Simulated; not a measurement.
# Li2P2O8, a composed functional: a self-consistent calculation at fixed positions

Program: an electronic-structure code (development build), plane waves with its own PAW datasets. The cell is a known structure type with other elements put in, at an estimated volume. It was generated, and needn't be a real material.

## Input

Lengths are in Å, energies in eV and positions fractional. Keys for the starting density, mixing and convergence are left out.

```yaml
crystal:
  lattice:
    - [-3.211563, 3.211563, 2.807667]
    - [3.211563, -3.211563, 2.807667]
    - [3.211563, 3.211563, -2.807667]
  atoms:
    - { symbol: Li, position: [0.875, 0.125, 0.75] }
    - { symbol: Li, position: [0.125, 0.875, 0.25] }
    - { symbol: P, position: [0.625, 0.375, 0.25] }
    - { symbol: P, position: [0.375, 0.625, 0.75] }
    - { symbol: O, position: [0.2911, 0.2158, 0.0753] }
    - { symbol: O, position: [0.2158, 0.6405, 0.9247] }
    - { symbol: O, position: [0.6405, 0.2158, 0.4247] }
    - { symbol: O, position: [0.2158, 0.2911, 0.5753] }
    - { symbol: O, position: [0.7089, 0.7842, 0.9247] }
    - { symbol: O, position: [0.7842, 0.7089, 0.4247] }
    - { symbol: O, position: [0.3595, 0.7842, 0.5753] }
    - { symbol: O, position: [0.7842, 0.3595, 0.0753] }
kpoints:
  mp_grid: { grid: [4, 4, 4], shift: [0.0, 0.0, 0.0] }
magnetization:
  spin_polarized: false
scf:
  occupations: { method: tetrahedron }
  lower_state_search: "off"
hamiltonian:
  pseudopotentials: { kind: paw }
  xc: { exchange: pbe, correlation: lda }
basis:
  ecutwfc: 420
```

## Result

- Free energy: -6553.4751 eV per cell, -546.1229 eV per atom (its zero depends on the PAW datasets)
- Valence electrons: 64
- k-points at the start of the run: 13
- Spin: not polarised

Electrons near each atom are the smooth valence density's integral over a sphere (radii in Å: Li 1.40, P 1.39, O 0.95). The spheres may overlap, only waves up to 11 Å⁻¹ are summed, and the values aren't ionic charges.

| Atom | Electrons |
|---|---|
| Li 1 | 3.08 |
| Li 2 | 3.08 |
| P 3 | 12.15 |
| P 4 | 12.15 |
| O 5 | 5.91 |
| O 6 | 5.91 |
| O 7 | 5.91 |
| O 8 | 5.91 |
| O 9 | 5.91 |
| O 10 | 5.91 |
| O 11 | 5.91 |
| O 12 | 5.91 |

Long-wave Fourier components of the smooth valence density, as its integral over the cell times exp(-iG·r), in electrons:

| h k l | d, Å | Re | Im |
|---|---|---|---|
| 0 1 0 | 4.228 | -5.49 | 0.00 |
| 0 1 -1 | 4.228 | 5.49 | 0.00 |
| 1 0 0 | 4.228 | -5.49 | 0.00 |
| 1 0 -1 | 4.228 | -5.49 | 0.00 |
| 1 -1 -1 | 3.212 | 15.1 | 0.00 |
| 1 -1 1 | 3.212 | -15.1 | 0.00 |
| 0 1 1 | 2.557 | -8.32 | 0.00 |
| 0 1 -2 | 2.557 | 8.32 | 0.00 |
| 1 0 1 | 2.557 | 8.32 | 0.00 |
| 1 0 -2 | 2.557 | 8.32 | 0.00 |
| 1 -2 0 | 2.557 | 8.32 | 0.00 |
| 1 -2 1 | 2.557 | 8.32 | 0.00 |
| 2 -1 0 | 2.557 | 8.32 | 0.00 |
| 2 -1 -1 | 2.557 | -8.32 | 0.00 |

This state isn't known to be the ground state.
